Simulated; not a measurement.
# F10Ag2B2Ba3MgTa2O9, PBE: a self-consistent calculation at fixed positions

Program: an electronic-structure code (development build), plane waves with its own PAW datasets. The cell is a stack of two films. It was generated, and needn't be a real material.

## Input

Lengths are in Å, energies in eV and positions fractional. Keys for the starting density, mixing and convergence are left out.

```yaml
crystal:
  lattice:
    - [6.268776, -0.067926, -0.232211]
    - [0.075114, -6.836233, -0.007695]
    - [-0.353861, 0.010603, 9.24044]
  atoms:
    - { symbol: F, position: [0.462987, 0.334558, 0.302664] }
    - { symbol: F, position: [0.185266, 0.935576, 0.307552] }
    - { symbol: F, position: [0.775235, 0.212546, 0.307546] }
    - { symbol: F, position: [0.056145, 0.614195, 0.309306] }
    - { symbol: F, position: [0.278288, 0.709274, 0.131812] }
    - { symbol: F, position: [0.557493, 0.114002, 0.129155] }
    - { symbol: F, position: [0.958111, 0.84015, 0.13338] }
    - { symbol: F, position: [0.686187, 0.435158, 0.130102] }
    - { symbol: F, position: [0.124159, 0.276317, 0.085608] }
    - { symbol: F, position: [0.619469, 0.775892, 0.355201] }
    - { symbol: Ag, position: [0.120638, 0.277556, 0.303432] }
    - { symbol: Ag, position: [0.623829, 0.772769, 0.138065] }
    - { symbol: B, position: [0.62033, 0.278689, 0.222374] }
    - { symbol: B, position: [0.117701, 0.775727, 0.217726] }
    - { symbol: Ba, position: [0.483591, 0.100067, 0.505568] }
    - { symbol: Ba, position: [0.480473, 0.769278, 0.843135] }
    - { symbol: Ba, position: [0.978117, 0.438612, 0.674101] }
    - { symbol: Mg, position: [0.984927, 0.931035, 0.672325] }
    - { symbol: Ta, position: [0.476672, 0.611091, 0.50543] }
    - { symbol: Ta, position: [0.477308, 0.258768, 0.839475] }
    - { symbol: O, position: [0.478679, 0.435964, 0.674695] }
    - { symbol: O, position: [0.731645, 0.436353, 0.924403] }
    - { symbol: O, position: [0.227633, 0.432811, 0.922184] }
    - { symbol: O, position: [0.975605, 0.757963, 0.840823] }
    - { symbol: O, position: [0.726187, 0.762287, 0.590352] }
    - { symbol: O, position: [0.237162, 0.768902, 0.583599] }
    - { symbol: O, position: [0.240701, 0.108445, 0.757195] }
    - { symbol: O, position: [0.982942, 0.115049, 0.501051] }
    - { symbol: O, position: [0.727986, 0.115634, 0.758715] }
kpoints:
  mp_grid: { grid: [3, 3, 2], shift: [0.0, 0.5, 0.5] }
magnetization:
  spin_polarized: false
scf:
  occupations: { method: gaussian, width: 0.1865 }
  lower_state_search: "off"
hamiltonian:
  pseudopotentials: { kind: paw }
  xc: pbe
basis:
  ecutwfc: 420
```

## Result

- Free energy: -68325.0738 eV per cell, -2356.0370 eV per atom (its zero depends on the PAW datasets)
- Energy extrapolated to zero smearing: -68324.9521 eV per cell
- Valence electrons: 234
- k-points at the start of the run: 9
- Spin: not polarised

Electrons near each atom are the smooth valence density's integral over a sphere (radii in Å: F 0.96, Ag 1.40, B 1.15, Ba 1.40, Mg 1.40, Ta 1.40, O 0.95). The spheres may overlap, only waves up to 11 Å⁻¹ are summed, and the values aren't ionic charges.

| Atom | Electrons |
|---|---|
| F 1 | 6.94 |
| F 2 | 6.84 |
| F 3 | 6.97 |
| F 4 | 6.79 |
| F 5 | 6.85 |
| F 6 | 6.81 |
| F 7 | 6.93 |
| F 8 | 6.81 |
| F 9 | 6.61 |
| F 10 | 6.78 |
| Ag 11 | 18.15 |
| Ag 12 | 18.17 |
| B 13 | 6.71 |
| B 14 | 6.32 |
| Ba 15 | 7.46 |
| Ba 16 | 7.42 |
| Ba 17 | 7.40 |
| Mg 18 | 9.65 |
| Ta 19 | 11.42 |
| Ta 20 | 11.59 |
| O 21 | 5.78 |
| O 22 | 5.49 |
| O 23 | 5.45 |
| O 24 | 5.45 |
| O 25 | 5.63 |
| O 26 | 5.61 |
| O 27 | 5.70 |
| O 28 | 5.53 |
| O 29 | 5.63 |

Long-wave Fourier components of the smooth valence density, as its integral over the cell times exp(-iG·r), in electrons:

| h k l | d, Å | Re | Im |
|---|---|---|---|
| 0 0 1 | 9.221 | -4.51 | -22.8 |
| 0 1 0 | 6.835 | -2.39 | -0.92 |
| 1 0 0 | 6.254 | -13.8 | -1.81 |
| 0 1 -1 | 5.494 | -8.96 | -1.32 |
| 0 1 1 | 5.488 | -8.19 | 2.93 |
| 1 0 -1 | 5.367 | -6.59 | 12.2 |
| 1 0 1 | 5.004 | -8.53 | 5.27 |
| 1 1 0 | 4.665 | -1.13 | -2.14 |
| 0 0 2 | 4.611 | -36.7 | -13.4 |
| 1 -1 0 | 4.565 | 22.1 | 7.68 |
| 1 1 -1 | 4.261 | 3.88 | -6.15 |
| 1 -1 -1 | 4.182 | -23.7 | -10.3 |
| 1 1 1 | 4.070 | -28.2 | 19.9 |
| 1 -1 1 | 4.006 | 11.4 | -6.70 |

This state isn't known to be the ground state.
